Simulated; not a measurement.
# Br8PdGa2, revPBE: a self-consistent calculation at fixed positions

Program: an electronic-structure code (development build), plane waves with its own PAW datasets. The cell is strained, with displaced atoms. It was generated, and needn't be a real material.

## Input

Lengths are in Å, energies in eV and positions fractional. Keys for the starting density, mixing and convergence are left out.

```yaml
crystal:
  lattice:
    - [6.237911, 3.947196, -0.304749]
    - [6.374852, -4.162036, -0.157811]
    - [0.822385, 0.121339, -7.477876]
  atoms:
    - { symbol: Br, position: [0.34013, 0.907865, 0.839134] }
    - { symbol: Br, position: [0.096402, 0.673439, 0.163942] }
    - { symbol: Br, position: [0.643978, 0.091084, 0.184613] }
    - { symbol: Br, position: [0.894327, 0.324587, 0.861141] }
    - { symbol: Br, position: [0.380381, 0.382613, 0.703324] }
    - { symbol: Br, position: [0.60111, 0.612427, 0.290547] }
    - { symbol: Pd, position: [0.982299, 0.990322, 0.997633] }
    - { symbol: Br, position: [0.188641, 0.1343, 0.376408] }
    - { symbol: Br, position: [0.838691, 0.80617, 0.629069] }
    - { symbol: Ga, position: [0.220978, 0.194128, 0.639979] }
    - { symbol: Ga, position: [0.799889, 0.771838, 0.314382] }
kpoints:
  mp_grid: { grid: [3, 3, 3], shift: [0.5, 0.0, 0.5] }
magnetization:
  spin_polarized: false
scf:
  occupations: { method: fermi_dirac }
  lower_state_search: "off"
hamiltonian:
  pseudopotentials: { kind: paw }
  xc: revpbe
basis:
  ecutwfc: 420
```

## Result

- Free energy: -36860.7908 eV per cell, -3350.9810 eV per atom (its zero depends on the PAW datasets)
- Energy extrapolated to zero smearing: -36860.7885 eV per cell
- Valence electrons: 100
- k-points at the start of the run: 14
- Spin: not polarised

Electrons near each atom are the smooth valence density's integral over a sphere (radii in Å: Br 1.40, Pd 1.40, Ga 1.40). The spheres may overlap, only waves up to 11 Å⁻¹ are summed, and the values aren't ionic charges.

| Atom | Electrons |
|---|---|
| Br 1 | 6.06 |
| Br 2 | 6.24 |
| Br 3 | 6.09 |
| Br 4 | 6.06 |
| Br 5 | 6.08 |
| Br 6 | 6.11 |
| Pd 7 | 17.19 |
| Br 8 | 6.21 |
| Br 9 | 6.05 |
| Ga 10 | 12.26 |
| Ga 11 | 12.34 |

Long-wave Fourier components of the smooth valence density, as its integral over the cell times exp(-iG·r), in electrons:

| h k l | d, Å | Re | Im |
|---|---|---|---|
| 0 0 1 | 7.439 | 4.95 | -2.29 |
| 0 1 0 | 6.917 | 23.6 | 2.61 |
| 1 0 0 | 6.679 | 20.8 | 0.50 |
| 1 1 0 | 6.240 | -7.48 | 1.46 |
| 1 0 1 | 5.264 | 34.1 | 4.71 |
| 0 1 1 | 5.195 | 33.0 | 3.20 |
| 1 1 1 | 5.168 | 38.8 | 4.49 |
| 0 1 -1 | 4.946 | -8.89 | 1.73 |
| 1 0 -1 | 4.720 | -6.75 | 5.08 |
| 1 1 -1 | 4.469 | 18.2 | 1.81 |
| 1 -1 0 | 4.051 | 35.4 | -5.30 |
| 1 2 0 | 3.760 | -6.85 | -0.79 |
| 0 0 2 | 3.719 | -8.93 | -1.42 |
| 2 1 0 | 3.644 | -4.74 | 4.26 |

This state isn't known to be the ground state.
